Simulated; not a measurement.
# Ce2Si2Eu2, r2SCAN: a self-consistent calculation at fixed positions

Program: an electronic-structure code (development build), plane waves with its own PAW datasets. The cell is a known structure type with other elements put in, then strained and with its atoms displaced. It was generated, and needn't be a real material.

## Input

Lengths are in Å, energies in eV and positions fractional. Keys for the starting density, mixing and convergence are left out.

```yaml
crystal:
  lattice:
    - [4.496532, 0.009664, -0.005482]
    - [0.009664, 4.518069, -0.012293]
    - [-0.009152, -0.020522, 7.540748]
  atoms:
    - { symbol: Ce, position: [0.209651, 0.236801, 0.666149] }
    - { symbol: Ce, position: [0.752374, 0.759017, 0.324612] }
    - { symbol: Si, position: [0.265773, 0.233326, 0.163511] }
    - { symbol: Si, position: [0.761246, 0.772611, 0.797616] }
    - { symbol: Eu, position: [0.75674, 0.263393, 0.998852] }
    - { symbol: Eu, position: [0.269164, 0.747532, 0.993876] }
kpoints:
  mp_grid: { grid: [4, 4, 3], shift: [0.0, 0.0, 0.5] }
magnetization:
  spin_polarized: false
scf:
  occupations: { method: methfessel_paxton, width: 0.0352 }
hamiltonian:
  pseudopotentials: { kind: paw }
  xc: r2scan
basis:
  ecutwfc: 500
```

## Result

- Free energy: -32002.2662 eV per cell, -5333.7110 eV per atom (its zero depends on the PAW datasets)
- Energy extrapolated to zero smearing: -32002.2660 eV per cell
- Valence electrons: 66
- k-points at the start of the run: 26
- Spin: not polarised

Electrons near each atom are the smooth valence density's integral over a sphere (radii in Å: Ce 1.40, Si 1.40, Eu 1.40). The spheres may overlap, only waves up to 11 Å⁻¹ are summed, and the values aren't ionic charges.

| Atom | Electrons |
|---|---|
| Ce 1 | 9.28 |
| Ce 2 | 9.27 |
| Si 3 | 3.68 |
| Si 4 | 3.52 |
| Eu 5 | 15.24 |
| Eu 6 | 15.24 |

Long-wave Fourier components of the smooth valence density, as its integral over the cell times exp(-iG·r), in electrons:

| h k l | d, Å | Re | Im |
|---|---|---|---|
| 0 0 1 | 7.541 | 23.7 | 0.75 |
| 0 1 0 | 4.518 | 0.44 | 0.06 |
| 1 0 0 | 4.497 | 0.95 | 0.35 |
| 0 1 -1 | 3.885 | -8.80 | -0.32 |
| 0 1 1 | 3.866 | 6.00 | 0.11 |
| 1 0 -1 | 3.866 | -9.77 | -1.74 |
| 1 0 1 | 3.858 | 6.10 | 1.45 |
| 0 0 2 | 3.770 | 13.7 | -0.03 |
| 1 1 0 | 3.194 | 7.89 | -3.33 |
| 1 -1 0 | 3.180 | -7.72 | 1.80 |
| 1 1 -1 | 2.947 | 20.4 | -2.23 |
| 1 1 1 | 2.935 | 23.0 | -0.93 |
| 1 -1 1 | 2.933 | -22.5 | -0.06 |
| 1 -1 -1 | 2.928 | -20.9 | 0.81 |

This state isn't known to be the ground state.
